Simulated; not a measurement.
# Se6Tl6BSi, r2SCAN: a self-consistent calculation at fixed positions

Program: an electronic-structure code (development build), plane waves with its own PAW datasets. The cell is a crystal's, with a point defect. It was generated, and needn't be a real material.

## Input

Lengths are in Å, energies in eV and positions fractional. Keys for the starting density, mixing and convergence are left out.

```yaml
crystal:
  lattice:
    - [5.678062, -0.068168, 0.13868]
    - [-0.124108, 10.225744, 0.186868]
    - [-0.756618, 0.136798, 6.860048]
  atoms:
    - { symbol: Se, position: [0.692405, 0.258825, 0.466684] }
    - { symbol: Se, position: [0.331578, 0.75232, 0.551188] }
    - { symbol: Se, position: [0.235862, 0.077262, 0.175314] }
    - { symbol: Se, position: [0.723575, 0.573789, 0.838328] }
    - { symbol: Se, position: [0.758828, 0.91072, 0.827548] }
    - { symbol: Se, position: [0.24843, 0.425319, 0.159476] }
    - { symbol: Tl, position: [0.723697, 0.557108, 0.326885] }
    - { symbol: Tl, position: [0.275316, 0.055588, 0.65422] }
    - { symbol: Tl, position: [0.278718, 0.439172, 0.683107] }
    - { symbol: Tl, position: [0.726899, 0.947889, 0.317799] }
    - { symbol: Tl, position: [0.841018, 0.252813, 0.985259] }
    - { symbol: Tl, position: [0.206546, 0.75673, 0.015638] }
    - { symbol: B, position: [0.399273, 0.251742, 0.263914] }
    - { symbol: Si, position: [0.596811, 0.742818, 0.739854] }
kpoints:
  mp_grid: { grid: [3, 2, 3], shift: [0.0, 0.0, 0.0] }
magnetization:
  spin_polarized: false
scf:
  occupations: { method: fermi_dirac, width: 0.0497 }
  lower_state_search: "off"
hamiltonian:
  pseudopotentials: { kind: paw }
  xc: r2scan
total_charge: -1
basis:
  ecutwfc: 500
```

## Result

- Free energy: -102410.0144 eV per cell, -7315.0010 eV per atom (its zero depends on the PAW datasets)
- Energy extrapolated to zero smearing: -102409.9889 eV per cell
- Valence electrons: 182
- k-points at the start of the run: 10
- Spin: not polarised

Electrons near each atom are the smooth valence density's integral over a sphere (radii in Å: Se 1.40, Tl 1.40, B 1.15, Si 1.40). The spheres may overlap, only waves up to 11 Å⁻¹ are summed, and the values aren't ionic charges.

| Atom | Electrons |
|---|---|
| Se 1 | 15.04 |
| Se 2 | 15.44 |
| Se 3 | 15.08 |
| Se 4 | 15.39 |
| Se 5 | 15.31 |
| Se 6 | 15.09 |
| Tl 7 | 11.20 |
| Tl 8 | 11.19 |
| Tl 9 | 11.20 |
| Tl 10 | 11.18 |
| Tl 11 | 11.20 |
| Tl 12 | 11.21 |
| B 13 | 2.64 |
| Si 14 | 5.15 |

Long-wave Fourier components of the smooth valence density, as its integral over the cell times exp(-iG·r), in electrons:

| h k l | d, Å | Re | Im |
|---|---|---|---|
| 0 1 0 | 10.218 | -1.10 | 1.18 |
| 0 0 1 | 6.873 | 1.99 | 1.39 |
| 0 1 1 | 5.804 | -23.5 | -0.34 |
| 1 0 0 | 5.658 | -14.6 | -0.28 |
| 0 1 -1 | 5.607 | 18.3 | 3.12 |
| 0 2 0 | 5.109 | 8.48 | 4.11 |
| 1 -1 0 | 4.993 | 3.80 | 4.12 |
| 1 1 0 | 4.908 | 4.72 | -7.73 |
| 1 0 -1 | 4.562 | 32.1 | 2.24 |
| 1 -1 -1 | 4.231 | 19.8 | 2.51 |
| 1 0 1 | 4.197 | 9.92 | -4.91 |
| 0 2 1 | 4.176 | 5.43 | -2.44 |
| 1 1 -1 | 4.103 | -15.1 | -0.96 |
| 0 2 -1 | 4.029 | 11.5 | 5.00 |

This state isn't known to be the ground state.
